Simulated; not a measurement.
# Sn3Rh3Tm3, PBE: a self-consistent calculation at fixed positions

Program: an electronic-structure code (development build), plane waves with its own PAW datasets. The cell is a crystal's, with a point defect. It was generated, and needn't be a real material.

## Input

Lengths are in Å, energies in eV and positions fractional. Keys for the starting density, mixing and convergence are left out.

```yaml
crystal:
  lattice:
    - [3.770571, 6.573996, 0.084315]
    - [-3.771464, 6.574512, 0.021964]
    - [0.030526, 0.030041, 3.702071]
  atoms:
    - { symbol: Sn, position: [0.726717, 0.262831, 0.497891] }
    - { symbol: Sn, position: [0.268936, 0.006491, 0.497553] }
    - { symbol: Sn, position: [0.997107, 0.739631, 0.500421] }
    - { symbol: Rh, position: [0.31717, 0.339799, 0.508795] }
    - { symbol: Tm, position: [0.666138, 0.673516, 0.489331] }
    - { symbol: Tm, position: [0.409375, 0.597837, 0.97889] }
    - { symbol: Tm, position: [0.590902, 0.012268, 0.991514] }
    - { symbol: Rh, position: [0.999623, 0.400219, 0.976053] }
    - { symbol: Rh, position: [0.995613, 0.999351, 0.012191] }
kpoints:
  mp_grid: { grid: [3, 3, 5], shift: [0.5, 0.5, 0.5] }
magnetization:
  spin_polarized: false
scf:
  occupations: { method: fermi_dirac, width: 0.0879 }
  lower_state_search: "off"
hamiltonian:
  pseudopotentials: { kind: paw }
  xc: pbe
basis:
  ecutwfc: 420
```

## Result

- Free energy: -76017.3874 eV per cell, -8446.3764 eV per atom (its zero depends on the PAW datasets)
- Energy extrapolated to zero smearing: -76016.9544 eV per cell
- Valence electrons: 162
- k-points at the start of the run: 23
- Spin: not polarised

Electrons near each atom are the smooth valence density's integral over a sphere (radii in Å: Sn 1.40, Rh 1.40, Tm 1.40). The spheres may overlap, only waves up to 11 Å⁻¹ are summed, and the values aren't ionic charges.

| Atom | Electrons |
|---|---|
| Sn 1 | 12.41 |
| Sn 2 | 12.41 |
| Sn 3 | 12.40 |
| Rh 4 | 16.21 |
| Tm 5 | 21.30 |
| Tm 6 | 21.03 |
| Tm 7 | 21.07 |
| Rh 8 | 15.96 |
| Rh 9 | 16.38 |

Long-wave Fourier components of the smooth valence density, as the integral over the cell of the density times exp(-iG·r), in electrons:

| h k l | d, Å | Re | Im |
|---|---|---|---|
| 1 1 0 | 6.574 | -3.25 | -0.81 |
| 0 1 0 | 6.543 | -0.75 | 6.52 |
| 1 0 0 | 6.541 | -12.2 | 4.70 |
| 1 2 0 | 3.790 | 7.94 | 13.2 |
| 2 1 0 | 3.788 | 11.1 | -9.00 |
| 1 -1 0 | 3.771 | 13.0 | 13.5 |
| 0 0 1 | 3.701 | 0.98 | 3.44 |
| 2 2 0 | 3.287 | 16.1 | 1.06 |
| 0 2 0 | 3.271 | 14.0 | -10.6 |
| 2 0 0 | 3.270 | 12.9 | -5.10 |
| 1 0 1 | 3.253 | 3.97 | -4.93 |
| 1 1 1 | 3.248 | 13.0 | 6.03 |
| 0 1 -1 | 3.230 | 10.4 | 0.11 |
| 0 1 1 | 3.213 | 12.7 | -6.15 |

This state isn't known to be the ground state. Spin polarisation was switched off, and a magnetic state may lie much lower.
